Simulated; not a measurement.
# Ca2Ir2I6, r2SCAN: a self-consistent calculation at fixed positions

Program: an electronic-structure code (development build), plane waves with its own PAW datasets. The cell is a known structure type with other elements put in, at an estimated volume. It was generated, and needn't be a real material.

## Input

Lengths are in Å, energies in eV and positions fractional. Keys for the starting density, mixing and convergence are left out.

```yaml
crystal:
  lattice:
    - [4.446212, 0.0, 0.0]
    - [2.223106, -6.968751, 0.0]
    - [0.0, 0.0, -10.31563]
  atoms:
    - { symbol: Ca, position: [0.7492, 0.5016, 0.75] }
    - { symbol: Ca, position: [0.2508, 0.4984, 0.25] }
    - { symbol: Ir, position: [0.0, 0.0, 0.0], spin: 1.0 }
    - { symbol: Ir, position: [0.0, 0.0, 0.5], spin: -1.0 }
    - { symbol: I, position: [0.0779, 0.8442, 0.75] }
    - { symbol: I, position: [0.9221, 0.1558, 0.25] }
    - { symbol: I, position: [0.3658, 0.2684, 0.5548] }
    - { symbol: I, position: [0.6342, 0.7316, 0.0548] }
    - { symbol: I, position: [0.6342, 0.7316, 0.4452] }
    - { symbol: I, position: [0.3658, 0.2684, 0.9452] }
kpoints:
  mp_grid: { grid: [4, 3, 2], shift: [0.5, 0.5, 0.5] }
magnetization:
  spin_polarized: true
scf:
  occupations: { method: methfessel_paxton, width: 0.0274 }
hamiltonian:
  pseudopotentials: { kind: paw }
  xc: r2scan
basis:
  ecutwfc: 500
```

## Result

- Free energy: -72714.3398 eV per cell, -7271.4340 eV per atom (its zero depends on the PAW datasets)
- Energy extrapolated to zero smearing: -72714.3398 eV per cell
- Valence electrons: 156
- k-points at the start of the run: 12
- Spin: collinear
- Total spin moment of the cell: about 0.0 μB

Electrons near each atom are the smooth valence density's integral over a sphere (radii in Å: Ca 1.40, Ir 1.40, I 1.40). The spheres may overlap, only waves up to 11 Å⁻¹ are summed, and the values aren't ionic charges. The spin moments are the program's own, from other spheres that don't overlap.

| Atom | Electrons | Spin moment, μB |
|---|---|---|
| Ca 1 | 8.25 | 0.00 |
| Ca 2 | 8.25 | 0.00 |
| Ir 3 | 15.68 | 1.32 |
| Ir 4 | 15.68 | -1.32 |
| I 5 | 15.14 | 0.00 |
| I 6 | 15.14 | 0.00 |
| I 7 | 15.12 | -0.09 |
| I 8 | 15.12 | 0.09 |
| I 9 | 15.12 | -0.09 |
| I 10 | 15.12 | 0.09 |

Long-wave Fourier components of the smooth valence density, as its integral over the cell times exp(-iG·r), in electrons:

| h k l | d, Å | Re | Im |
|---|---|---|---|
| 0 1 0 | 6.969 | 23.5 | 0.00 |
| 0 1 1 | 5.775 | -4.82 | 0.00 |
| 0 1 -1 | 5.775 | 4.82 | 0.00 |
| 0 0 2 | 5.158 | 28.0 | 0.00 |
| 1 0 0 | 4.236 | 14.1 | 0.00 |
| 1 1 0 | 4.236 | 14.1 | 0.00 |
| 0 1 2 | 4.146 | 20.4 | 0.00 |
| 0 1 -2 | 4.146 | 20.4 | 0.00 |
| 1 0 1 | 3.918 | 10.7 | 0.00 |
| 1 0 -1 | 3.918 | -10.7 | 0.00 |
| 1 1 1 | 3.918 | -10.7 | 0.00 |
| 1 1 -1 | 3.918 | 10.7 | 0.00 |
| 0 2 0 | 3.484 | -17.8 | 0.00 |
| 0 2 1 | 3.301 | -23.3 | 0.00 |

This state isn't known to be the ground state.
